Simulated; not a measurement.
# Cs2NaVCl6, r2SCAN: a self-consistent calculation at fixed positions

Program: an electronic-structure code (development build), plane waves with its own PAW datasets. The cell is strained, with displaced atoms. It was generated, and needn't be a real material.

## Input

Lengths are in Å, energies in eV and positions fractional. Keys for the starting density, mixing and convergence are left out.

```yaml
crystal:
  lattice:
    - [0.039768, 5.555181, 5.435789]
    - [5.397228, -0.029867, 5.505424]
    - [5.055462, 5.283049, 0.3119]
  atoms:
    - { symbol: Cs, position: [0.199751, 0.258813, 0.23342] }
    - { symbol: Cs, position: [0.740647, 0.715302, 0.775368] }
    - { symbol: Na, position: [0.445582, 0.531747, 0.488017] }
    - { symbol: V, position: [0.018915, 0.002424, 0.939981] }
    - { symbol: Cl, position: [0.230685, 0.766924, 0.73211] }
    - { symbol: Cl, position: [0.859565, 0.234033, 0.696349] }
    - { symbol: Cl, position: [0.717042, 0.237542, 0.260517] }
    - { symbol: Cl, position: [0.207194, 0.791878, 0.224412] }
    - { symbol: Cl, position: [0.748347, 0.748108, 0.263726] }
    - { symbol: Cl, position: [0.160008, 0.249215, 0.781885] }
kpoints:
  mp_grid: { grid: [3, 3, 3], shift: [0.0, 0.0, 0.5] }
magnetization:
  spin_polarized: false
scf:
  occupations: { method: fermi_dirac }
  lower_state_search: "off"
hamiltonian:
  pseudopotentials: { kind: paw }
  xc: r2scan
basis:
  ecutwfc: 500
```

## Result

- Free energy: -22295.8718 eV per cell, -2229.5872 eV per atom (its zero depends on the PAW datasets)
- Energy extrapolated to zero smearing: -22295.6877 eV per cell
- Valence electrons: 82
- k-points at the start of the run: 14
- Spin: not polarised

Electrons near each atom are the smooth valence density's integral over a sphere (radii in Å: Cs 1.40, Na 1.40, V 1.40, Cl 1.28). The spheres may overlap, only waves up to 11 Å⁻¹ are summed, and the values aren't ionic charges.

| Atom | Electrons |
|---|---|
| Cs 1 | 6.70 |
| Cs 2 | 6.68 |
| Na 3 | 8.27 |
| V 4 | 12.15 |
| Cl 5 | 6.27 |
| Cl 6 | 6.33 |
| Cl 7 | 6.20 |
| Cl 8 | 6.23 |
| Cl 9 | 6.20 |
| Cl 10 | 6.34 |

Long-wave Fourier components of the smooth valence density, as the integral over the cell of the density times exp(-iG·r), in electrons:

| h k l | d, Å | Re | Im |
|---|---|---|---|
| 0 1 0 | 6.309 | 4.89 | 1.15 |
| 1 1 1 | 6.256 | 7.16 | 0.90 |
| 1 0 0 | 6.184 | 13.3 | -3.86 |
| 0 0 1 | 5.780 | 2.61 | 2.72 |
| 1 0 1 | 5.423 | 17.8 | 7.43 |
| 1 1 0 | 5.300 | 17.9 | -8.20 |
| 0 1 1 | 5.190 | 16.4 | 2.44 |
| 2 1 1 | 3.885 | 17.8 | 10.0 |
| 1 -1 0 | 3.865 | 16.2 | 5.37 |
| 1 2 1 | 3.854 | 15.9 | 0.98 |
| 0 1 -1 | 3.702 | 15.0 | -3.53 |
| 1 1 2 | 3.643 | 13.4 | 5.75 |
| 1 0 -1 | 3.577 | 13.2 | -8.84 |
| 2 0 1 | 3.326 | -1.59 | -1.74 |

This state isn't known to be the ground state.
